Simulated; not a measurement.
# O4Na2Mn2, PBE +U: a self-consistent calculation at fixed positions

Program: an electronic-structure code (development build), plane waves with its own PAW datasets. The cell is strained, with displaced atoms. It was generated, and needn't be a real material.

## Input

Lengths are in Å, energies in eV and positions fractional. Keys for the starting density, mixing and convergence are left out.

```yaml
crystal:
  lattice:
    - [2.916632, -0.003144, -0.01562]
    - [-0.006971, 6.133705, 0.044086]
    - [-0.026143, 0.033284, 4.785134]
  atoms:
    - { symbol: O, position: [0.228519, 0.169031, 0.73244] }
    - { symbol: O, position: [0.761261, 0.824375, 0.257367] }
    - { symbol: Na, position: [0.234439, 0.127183, 0.251072] }
    - { symbol: Na, position: [0.731894, 0.874001, 0.75089] }
    - { symbol: O, position: [0.22896, 0.573199, 0.767585] }
    - { symbol: O, position: [0.755396, 0.414414, 0.259158] }
    - { symbol: Mn, position: [0.241134, 0.628787, 0.235565], spin: 4.5 }
    - { symbol: Mn, position: [0.744949, 0.362344, 0.764325], spin: -4.5 }
kpoints:
  mp_grid: { grid: [6, 3, 4], shift: [0.5, 0.0, 0.0] }
magnetization:
  spin_polarized: true
scf:
  occupations: { method: fermi_dirac }
hamiltonian:
  pseudopotentials: { kind: paw }
  xc: pbe
  hubbard:
    projectors: all-electron-ortho-atomic
    sites:
      - { species: Mn, l: d, u_eff: 4.23 }
      - { species: O, l: p, u_eff: 6.37 }
basis:
  ecutwfc: 420
```

## Result

- Free energy: -13031.7565 eV per cell, -1628.9696 eV per atom (its zero depends on the PAW datasets)
- Energy extrapolated to zero smearing: -13031.7565 eV per cell
- Valence electrons: 72
- k-points at the start of the run: 36
- Spin: collinear
- Total spin moment of the cell: about 0.0 μB

Electrons near each atom are the smooth valence density's integral over a sphere (radii in Å: O 0.95, Na 1.40, Mn 1.40). The spheres may overlap, only waves up to 11 Å⁻¹ are summed, and the values aren't ionic charges. The spin moments are the program's own, from other spheres that don't overlap.

| Atom | Electrons | Spin moment, μB |
|---|---|---|
| O 1 | 5.85 | 0.04 |
| O 2 | 5.84 | -0.04 |
| Na 3 | 8.57 | 0.00 |
| Na 4 | 8.54 | 0.00 |
| O 5 | 5.82 | 0.11 |
| O 6 | 5.81 | -0.11 |
| Mn 7 | 14.94 | 3.33 |
| Mn 8 | 14.98 | -3.33 |

Long-wave Fourier components of the smooth valence density, as the integral over the cell of the density times exp(-iG·r), in electrons:

| h k l | d, Å | Re | Im |
|---|---|---|---|
| 0 1 0 | 6.133 | -11.1 | -0.82 |
| 0 0 1 | 4.785 | 1.63 | -0.06 |
| 0 1 1 | 3.799 | 8.63 | 1.25 |
| 0 1 -1 | 3.747 | -12.6 | 0.21 |
| 0 2 0 | 3.067 | -2.59 | 0.06 |
| 1 0 0 | 2.917 | 1.85 | 0.06 |
| 1 -1 0 | 2.636 | -1.95 | 0.79 |
| 1 1 0 | 2.632 | 1.07 | -0.01 |
| 0 2 1 | 2.599 | -16.7 | -0.38 |
| 0 2 -1 | 2.565 | 17.4 | -0.17 |
| 1 0 -1 | 2.502 | 14.3 | 1.10 |
| 1 0 1 | 2.478 | -14.3 | -1.78 |
| 0 0 2 | 2.392 | -44.2 | 0.94 |
| 1 -1 -1 | 2.324 | -1.42 | 1.41 |

This state isn't known to be the ground state.
